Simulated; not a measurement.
# Li4B4Ir, PBEsol with spin-orbit coupling: a self-consistent calculation at fixed positions

Program: an electronic-structure code (development build), plane waves with its own PAW datasets. The cell is a known structure type with other elements put in, then strained and with its atoms displaced. It was generated, and needn't be a real material.

## Input

Lengths are in Å, energies in eV and positions fractional. Keys for the starting density, mixing and convergence are left out.

```yaml
crystal:
  lattice:
    - [0.049103, -0.031682, 4.132198]
    - [3.185077, -3.296719, 2.128343]
    - [3.243647, 3.404392, -2.052676]
  atoms:
    - { symbol: Li, position: [0.264724, 0.179844, 0.64384] }
    - { symbol: Li, position: [0.344587, 0.411201, 0.172073] }
    - { symbol: Li, position: [0.795374, 0.796658, 0.415574] }
    - { symbol: Li, position: [0.576794, 0.581447, 0.813503] }
    - { symbol: B, position: [0.258514, 0.782591, 0.34006] }
    - { symbol: B, position: [0.053241, 0.631283, 0.746634] }
    - { symbol: B, position: [0.703179, 0.229076, 0.596014] }
    - { symbol: B, position: [0.936806, 0.395128, 0.238019] }
    - { symbol: Ir, position: [0.00485, 0.97862, 0.007054] }
kpoints:
  mp_grid: { grid: [5, 4, 4], shift: [0.0, 0.0, 0.0] }
magnetization:
  noncollinear: true
  spin_orbit: true
scf:
  occupations: { method: fermi_dirac }
hamiltonian:
  pseudopotentials: { kind: paw_fr }
  xc: pbesol
basis:
  ecutwfc: 420
```

## Result

- Free energy: -13243.8404 eV per cell, -1471.5378 eV per atom (its zero depends on the PAW datasets)
- Energy extrapolated to zero smearing: -13243.7910 eV per cell
- Valence electrons: 41
- k-points at the start of the run: 42
- Spin: spinor wavefunctions, with every site's spin moment under 0.01 μB

Electrons near each atom are the smooth valence density's integral over a sphere (radii in Å: Li 1.40, B 1.15, Ir 1.40). The spheres may overlap, only waves up to 11 Å⁻¹ are summed, and the values aren't ionic charges.

| Atom | Electrons |
|---|---|
| Li 1 | 3.58 |
| Li 2 | 3.82 |
| Li 3 | 4.01 |
| Li 4 | 3.68 |
| B 5 | 3.05 |
| B 6 | 2.84 |
| B 7 | 2.47 |
| B 8 | 2.56 |
| Ir 9 | 16.50 |

Long-wave Fourier components of the smooth valence density, as its integral over the cell times exp(-iG·r), in electrons:

| h k l | d, Å | Re | Im |
|---|---|---|---|
| 0 0 1 | 4.705 | 9.19 | -0.46 |
| 0 1 0 | 4.551 | 8.37 | 2.12 |
| 1 1 -1 | 3.536 | 11.4 | 0.99 |
| 1 1 0 | 3.513 | 10.4 | 2.35 |
| 1 0 0 | 3.487 | 11.1 | -1.23 |
| 1 0 -1 | 3.437 | 10.9 | 0.20 |
| 0 1 -1 | 3.333 | 7.20 | 1.42 |
| 0 1 1 | 3.212 | 8.40 | 0.90 |
| 1 1 -2 | 2.430 | 5.80 | 1.18 |
| 1 0 1 | 2.424 | 6.28 | -2.43 |
| 1 2 -1 | 2.412 | 10.6 | 4.07 |
| 1 1 1 | 2.408 | 10.9 | 0.05 |
| 1 2 0 | 2.381 | 5.94 | 2.26 |
| 1 0 -2 | 2.374 | 10.9 | 2.15 |

This state isn't known to be the ground state.
